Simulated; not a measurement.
# Tm4Hg4, PBE: a self-consistent calculation at fixed positions

Program: an electronic-structure code (development build), plane waves with its own PAW datasets. The cell is strained, with displaced atoms. It was generated, and needn't be a real material.

## Input

Lengths are in Å, energies in eV and positions fractional. Keys for the starting density, mixing and convergence are left out.

```yaml
crystal:
  lattice:
    - [3.752518, -0.081428, -3.585922]
    - [-0.029201, 7.152497, 0.133654]
    - [3.647149, 0.052226, 3.480553]
  atoms:
    - { symbol: Tm, position: [0.00848, 0.243772, 0.487049] }
    - { symbol: Tm, position: [0.008973, 0.74144, 0.520471] }
    - { symbol: Tm, position: [0.515396, 0.261031, 0.002027] }
    - { symbol: Tm, position: [0.505228, 0.748581, 0.996394] }
    - { symbol: Hg, position: [0.007259, 0.003549, 0.004343] }
    - { symbol: Hg, position: [0.981716, 0.495573, 0.018541] }
    - { symbol: Hg, position: [0.495034, 0.997012, 0.493678] }
    - { symbol: Hg, position: [0.512011, 0.501919, 0.481812] }
kpoints:
  mp_grid: { grid: [4, 3, 4], shift: [0.0, 0.5, 0.0] }
magnetization:
  spin_polarized: false
scf:
  occupations: { method: fermi_dirac }
  lower_state_search: "off"
hamiltonian:
  pseudopotentials: { kind: paw }
  xc: pbe
basis:
  ecutwfc: 420
```

## Result

- Free energy: -106903.3805 eV per cell, -13362.9226 eV per atom (its zero depends on the PAW datasets)
- Energy extrapolated to zero smearing: -106902.6589 eV per cell
- Valence electrons: 172
- k-points at the start of the run: 26
- Spin: not polarised

Electrons near each atom are the smooth valence density's integral over a sphere (radii in Å: Tm 1.40, Hg 1.40). The spheres may overlap, only waves up to 11 Å⁻¹ are summed, and the values aren't ionic charges.

| Atom | Electrons |
|---|---|
| Tm 1 | 20.93 |
| Tm 2 | 20.92 |
| Tm 3 | 20.94 |
| Tm 4 | 20.92 |
| Hg 5 | 18.76 |
| Hg 6 | 18.78 |
| Hg 7 | 18.75 |
| Hg 8 | 18.78 |

Long-wave Fourier components of the smooth valence density, as the integral over the cell of the density times exp(-iG·r), in electrons:

| h k l | d, Å | Re | Im |
|---|---|---|---|
| 0 1 0 | 7.149 | -1.96 | -0.32 |
| 1 0 0 | 5.183 | -0.03 | 2.31 |
| 0 0 1 | 5.035 | 0.23 | -3.87 |
| 1 -1 0 | 4.262 | -0.03 | -2.89 |
| 0 1 1 | 4.159 | -5.71 | 1.24 |
| 1 1 0 | 4.133 | 2.47 | -5.61 |
| 0 1 -1 | 4.075 | 3.35 | -3.42 |
| 1 0 1 | 3.699 | -11.7 | 5.37 |
| 0 2 0 | 3.574 | -11.9 | -0.78 |
| 1 0 -1 | 3.530 | -12.5 | 3.67 |
| 1 -1 1 | 3.295 | 3.40 | -0.73 |
| 1 1 1 | 3.275 | -0.45 | -0.95 |
| 1 -1 -1 | 3.213 | -1.84 | -0.44 |
| 1 1 -1 | 3.119 | 5.97 | -1.23 |

This state isn't known to be the ground state. Spin polarisation was switched off, and a magnetic state may lie much lower.
